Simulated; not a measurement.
# Rb2O2, PBEsol: a self-consistent calculation at fixed positions

Program: an electronic-structure code (development build), plane waves with its own PAW datasets. The cell matches entry 9008990 of the Crystallography Open Database, at 1.011 times its volume per atom.

## Input

Lengths are in Å, energies in eV and positions fractional. Keys for the starting density, mixing and convergence are left out.

```yaml
crystal:
  lattice:
    - [-2.10822249, 3.55050562, 3.00249825]
    - [2.10822249, -3.55050562, 3.00249825]
    - [2.10822249, 3.55050562, -3.00249825]
  atoms:
    - { symbol: Rb, position: [0.25, 0.0, 0.25] }
    - { symbol: Rb, position: [0.75, 0.0, 0.75] }
    - { symbol: O, position: [0.375, 0.375, 0.0] }
    - { symbol: O, position: [0.625, 0.625, 0.0] }
kpoints:
  mp_grid: { grid: [4, 5, 5], shift: [0.5, 0.5, 0.0] }
magnetization:
  spin_polarized: false
scf:
  occupations: { method: fermi_dirac }
  lower_state_search: "off"
hamiltonian:
  pseudopotentials: { kind: paw }
  xc: pbesol
basis:
  ecutwfc: 420
```

## Result

- Free energy: -7554.7482 eV per cell, -1888.6871 eV per atom (its zero depends on the PAW datasets)
- Energy extrapolated to zero smearing: -7554.7482 eV per cell
- Valence electrons: 30
- k-points at the start of the run: 50
- Spin: not polarised

Electrons near each atom are the smooth valence density's integral over a sphere (radii in Å: Rb 1.40, O 0.95). The spheres may overlap, only waves up to 11 Å⁻¹ are summed, and the values aren't ionic charges.

| Atom | Electrons |
|---|---|
| Rb 1 | 7.50 |
| Rb 2 | 7.50 |
| O 3 | 5.59 |
| O 4 | 5.59 |

Long-wave Fourier components of the smooth valence density, as its integral over the cell times exp(-iG·r), in electrons:

| h k l | d, Å | Re | Im |
|---|---|---|---|
| 0 1 -1 | 4.585 | -7.70 | 0.00 |
| 1 0 0 | 4.585 | -7.70 | 0.00 |
| 0 0 1 | 3.626 | 9.94 | 0.00 |
| 1 -1 0 | 3.626 | 9.94 | 0.00 |
| 1 -1 1 | 3.550 | -0.38 | 0.00 |
| 0 1 0 | 3.451 | 3.10 | 0.00 |
| 1 0 -1 | 3.451 | 3.10 | 0.00 |
| 1 1 -1 | 3.002 | 7.92 | 0.00 |
| 0 1 -2 | 2.475 | -11.4 | 0.00 |
| 1 0 1 | 2.475 | -11.4 | 0.00 |
| 1 -2 1 | 2.475 | -11.4 | 0.00 |
| 2 -1 0 | 2.475 | -11.4 | 0.00 |
| 0 2 -1 | 2.312 | -0.20 | 0.00 |
| 1 1 0 | 2.312 | -0.20 | 0.00 |

This state isn't known to be the ground state.
